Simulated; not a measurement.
# Sb4Rh4Mn4, PBE: a self-consistent calculation at fixed positions

Program: an electronic-structure code (development build), plane waves with its own PAW datasets. The cell is a slab in vacuum. It was generated, and needn't be a real material.

## Input

Lengths are in Å, energies in eV and positions fractional. Keys for the starting density, mixing and convergence are left out.

```yaml
crystal:
  lattice:
    - [4.211948, 0.0, 0.0]
    - [0.0034, -4.211945, 0.0]
    - [0.0, 0.0, 24.05684]
  atoms:
    - { symbol: Sb, position: [0.934308, 0.878294, 0.035057] }
    - { symbol: Sb, position: [0.384824, 0.421437, 0.14729] }
    - { symbol: Sb, position: [0.816388, 0.887956, 0.271723] }
    - { symbol: Sb, position: [0.390419, 0.368188, 0.39989] }
    - { symbol: Rh, position: [0.869488, 0.380449, 0.092926] }
    - { symbol: Rh, position: [0.340484, 0.877334, 0.212492] }
    - { symbol: Rh, position: [0.833418, 0.386606, 0.340655] }
    - { symbol: Rh, position: [0.365762, 0.896784, 0.463909] }
    - { symbol: Mn, position: [0.37957, 0.299886, 0.039256] }
    - { symbol: Mn, position: [0.911942, 0.869125, 0.15563] }
    - { symbol: Mn, position: [0.390738, 0.400543, 0.285182] }
    - { symbol: Mn, position: [0.900849, 0.831107, 0.396078] }
kpoints:
  mp_grid: { grid: [4, 4, 1], shift: [0.0, 0.0, 0.0] }
magnetization:
  spin_polarized: false
scf:
  occupations: { method: fermi_dirac }
  lower_state_search: "off"
hamiltonian:
  pseudopotentials: { kind: paw }
  xc: pbe
basis:
  ecutwfc: 420
```

## Result

- Free energy: -67137.1307 eV per cell, -5594.7609 eV per atom (its zero depends on the PAW datasets)
- Energy extrapolated to zero smearing: -67136.6699 eV per cell
- Valence electrons: 188
- k-points at the start of the run: 10
- Spin: not polarised

Electrons near each atom are the smooth valence density's integral over a sphere (radii in Å: Sb 1.40, Rh 1.40, Mn 1.40). The spheres may overlap, only waves up to 11 Å⁻¹ are summed, and the values aren't ionic charges.

| Atom | Electrons |
|---|---|
| Sb 1 | 13.25 |
| Sb 2 | 13.46 |
| Sb 3 | 13.36 |
| Sb 4 | 13.42 |
| Rh 5 | 16.84 |
| Rh 6 | 16.71 |
| Rh 7 | 16.82 |
| Rh 8 | 16.11 |
| Mn 9 | 14.43 |
| Mn 10 | 14.69 |
| Mn 11 | 14.57 |
| Mn 12 | 14.47 |

Long-wave Fourier components of the smooth valence density, as its integral over the cell times exp(-iG·r), in electrons:

| h k l | d, Å | Re | Im |
|---|---|---|---|
| 0 0 1 | 24.057 | 9.54 | -122 |
| 0 0 2 | 12.028 | -2.68 | -2.95 |
| 0 0 3 | 8.019 | 8.61 | -43.9 |
| 0 0 4 | 6.014 | -9.62 | -5.95 |
| 0 0 5 | 4.811 | 5.73 | -19.5 |
| 1 0 0 | 4.212 | -0.47 | -2.25 |
| 0 1 0 | 4.212 | 0.18 | 1.85 |
| 1 0 1 | 4.149 | 16.4 | 4.75 |
| 1 0 -1 | 4.149 | 10.5 | 4.46 |
| 0 1 1 | 4.149 | -2.92 | -7.31 |
| 0 1 -1 | 4.149 | -7.70 | -15.9 |
| 0 0 6 | 4.010 | -3.97 | -4.64 |
| 1 0 2 | 3.975 | -1.71 | -12.5 |
| 1 0 -2 | 3.975 | 8.05 | -0.52 |

This state isn't known to be the ground state.
